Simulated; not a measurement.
# Si2Pt2Ho, PBEsol: a self-consistent calculation at fixed positions

Program: an electronic-structure code (development build), plane waves with its own PAW datasets. The cell is a known structure type with other elements put in, then strained and with its atoms displaced. It was generated, and needn't be a real material.

## Input

Lengths are in Å, energies in eV and positions fractional. Keys for the starting density, mixing and convergence are left out.

```yaml
crystal:
  lattice:
    - [-0.118974, 4.095807, 0.085628]
    - [4.169623, -0.118974, 0.004476]
    - [2.020178, 1.889967, -4.665239]
  atoms:
    - { symbol: Si, position: [0.389085, 0.377547, 0.242647] }
    - { symbol: Si, position: [0.605345, 0.625187, 0.749552] }
    - { symbol: Pt, position: [0.739411, 0.301873, 0.465263] }
    - { symbol: Pt, position: [0.240006, 0.745654, 0.49238] }
    - { symbol: Ho, position: [0.009473, 0.999824, 0.006774] }
kpoints:
  mp_grid: { grid: [5, 5, 4], shift: [0.5, 0.5, 0.5] }
magnetization:
  spin_polarized: false
scf:
  occupations: { method: fermi_dirac }
  lower_state_search: "off"
hamiltonian:
  pseudopotentials: { kind: paw }
  xc: pbesol
basis:
  ecutwfc: 420
```

## Result

- Free energy: -37220.8659 eV per cell, -7444.1732 eV per atom (its zero depends on the PAW datasets)
- Energy extrapolated to zero smearing: -37220.5101 eV per cell
- Valence electrons: 65
- k-points at the start of the run: 50
- Spin: not polarised

Electrons near each atom are the smooth valence density's integral over a sphere (radii in Å: Si 1.40, Pt 1.40, Ho 1.40). The spheres may overlap, only waves up to 11 Å⁻¹ are summed, and the values aren't ionic charges.

| Atom | Electrons |
|---|---|
| Si 1 | 4.41 |
| Si 2 | 4.01 |
| Pt 3 | 17.49 |
| Pt 4 | 17.42 |
| Ho 5 | 19.04 |

Long-wave Fourier components of the smooth valence density, as its integral over the cell times exp(-iG·r), in electrons:

| h k l | d, Å | Re | Im |
|---|---|---|---|
| 0 0 1 | 4.707 | -11.3 | -4.58 |
| 0 1 0 | 3.814 | 8.47 | 0.72 |
| 1 0 0 | 3.808 | 12.7 | -1.00 |
| 0 1 1 | 3.803 | 15.4 | -0.73 |
| 1 0 1 | 3.694 | 15.3 | -1.23 |
| 1 -1 0 | 3.005 | -5.17 | -5.37 |
| 1 1 1 | 2.837 | -5.77 | -2.27 |
| 1 -1 -1 | 2.566 | 30.4 | 1.30 |
| 1 0 -1 | 2.541 | 11.1 | -0.12 |
| 0 1 -1 | 2.511 | 17.0 | -0.81 |
| 1 -1 1 | 2.502 | 27.7 | 4.65 |
| 0 1 2 | 2.501 | 12.4 | -0.98 |
| 1 1 0 | 2.465 | 28.9 | -2.11 |
| 1 0 2 | 2.440 | 9.25 | -2.61 |

This state isn't known to be the ground state.
